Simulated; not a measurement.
# H8Cl2N4Zn, r2SCAN: a self-consistent calculation at fixed positions

Program: an electronic-structure code (development build), plane waves with its own PAW datasets. The cell is disordered. It was generated, and needn't be a real material.

## Input

Lengths are in Å, energies in eV and positions fractional. Keys for the starting density, mixing and convergence are left out.

```yaml
crystal:
  lattice:
    - [5.029292, 0.285676, 0.249805]
    - [0.265271, 5.8205, 0.902481]
    - [-1.22717, 0.058001, 5.268816]
  atoms:
    - { symbol: H, position: [0.592687, 0.488144, 0.50032] }
    - { symbol: H, position: [0.917628, 0.685524, 0.590241] }
    - { symbol: H, position: [0.640911, 0.745259, 0.376152] }
    - { symbol: H, position: [0.814596, 0.02924, 0.606344] }
    - { symbol: Cl, position: [0.562745, 0.153754, 0.215611] }
    - { symbol: Cl, position: [0.074535, 0.964272, 0.157804] }
    - { symbol: "N", position: [0.936837, 0.368954, 0.77313] }
    - { symbol: "N", position: [0.198452, 0.844947, 0.756139] }
    - { symbol: "N", position: [0.535116, 0.215311, 0.732034] }
    - { symbol: "N", position: [0.690533, 0.818717, 0.867541] }
    - { symbol: H, position: [0.324808, 0.047801, 0.502804] }
    - { symbol: H, position: [0.253902, 0.486664, 0.660716] }
    - { symbol: H, position: [0.330282, 0.685928, 0.456997] }
    - { symbol: H, position: [0.27848, 0.442091, 0.962729] }
    - { symbol: Zn, position: [0.981838, 0.469887, 0.257585] }
kpoints:
  mp_grid: { grid: [4, 3, 4], shift: [0.0, 0.0, 0.5] }
magnetization:
  spin_polarized: false
scf:
  occupations: { method: fermi_dirac, width: 0.0214 }
  lower_state_search: "off"
hamiltonian:
  pseudopotentials: { kind: paw }
  xc: r2scan
basis:
  ecutwfc: 500
```

## Result

- Free energy: -7128.4918 eV per cell, -475.2328 eV per atom (its zero depends on the PAW datasets)
- Energy extrapolated to zero smearing: -7128.4852 eV per cell
- Valence electrons: 54
- k-points at the start of the run: 24
- Spin: not polarised

Electrons near each atom are the smooth valence density's integral over a sphere (radii in Å: H 0.66, Cl 1.28, N 1.02, Zn 1.40). The spheres may overlap, only waves up to 11 Å⁻¹ are summed, and the values aren't ionic charges.

| Atom | Electrons |
|---|---|
| H 1 | 0.42 |
| H 2 | 0.42 |
| H 3 | 0.47 |
| H 4 | 0.38 |
| Cl 5 | 6.06 |
| Cl 6 | 6.06 |
| N 7 | 4.20 |
| N 8 | 4.15 |
| N 9 | 4.16 |
| N 10 | 4.11 |
| H 11 | 0.41 |
| H 12 | 0.44 |
| H 13 | 0.45 |
| H 14 | 0.43 |
| Zn 15 | 10.59 |

Long-wave Fourier components of the smooth valence density, as its integral over the cell times exp(-iG·r), in electrons:

| h k l | d, Å | Re | Im |
|---|---|---|---|
| 0 1 0 | 5.774 | -0.66 | -3.72 |
| 0 0 1 | 5.245 | 3.11 | -3.10 |
| 1 0 0 | 4.916 | 8.38 | 2.49 |
| 0 1 1 | 4.265 | 0.70 | 4.75 |
| 1 1 0 | 4.029 | -6.96 | 0.93 |
| 1 0 -1 | 4.001 | 1.48 | 8.70 |
| 0 1 -1 | 3.587 | 6.73 | -3.39 |
| 1 -1 0 | 3.510 | -12.6 | -5.25 |
| 1 -1 -1 | 3.318 | 3.47 | -3.68 |
| 1 0 1 | 3.279 | 1.63 | -6.38 |
| 1 1 -1 | 3.260 | 0.08 | -5.26 |
| 1 1 1 | 3.133 | -0.95 | 5.73 |
| 0 2 0 | 2.887 | 4.17 | 7.55 |
| 0 2 1 | 2.736 | -5.01 | -9.35 |

This state isn't known to be the ground state.
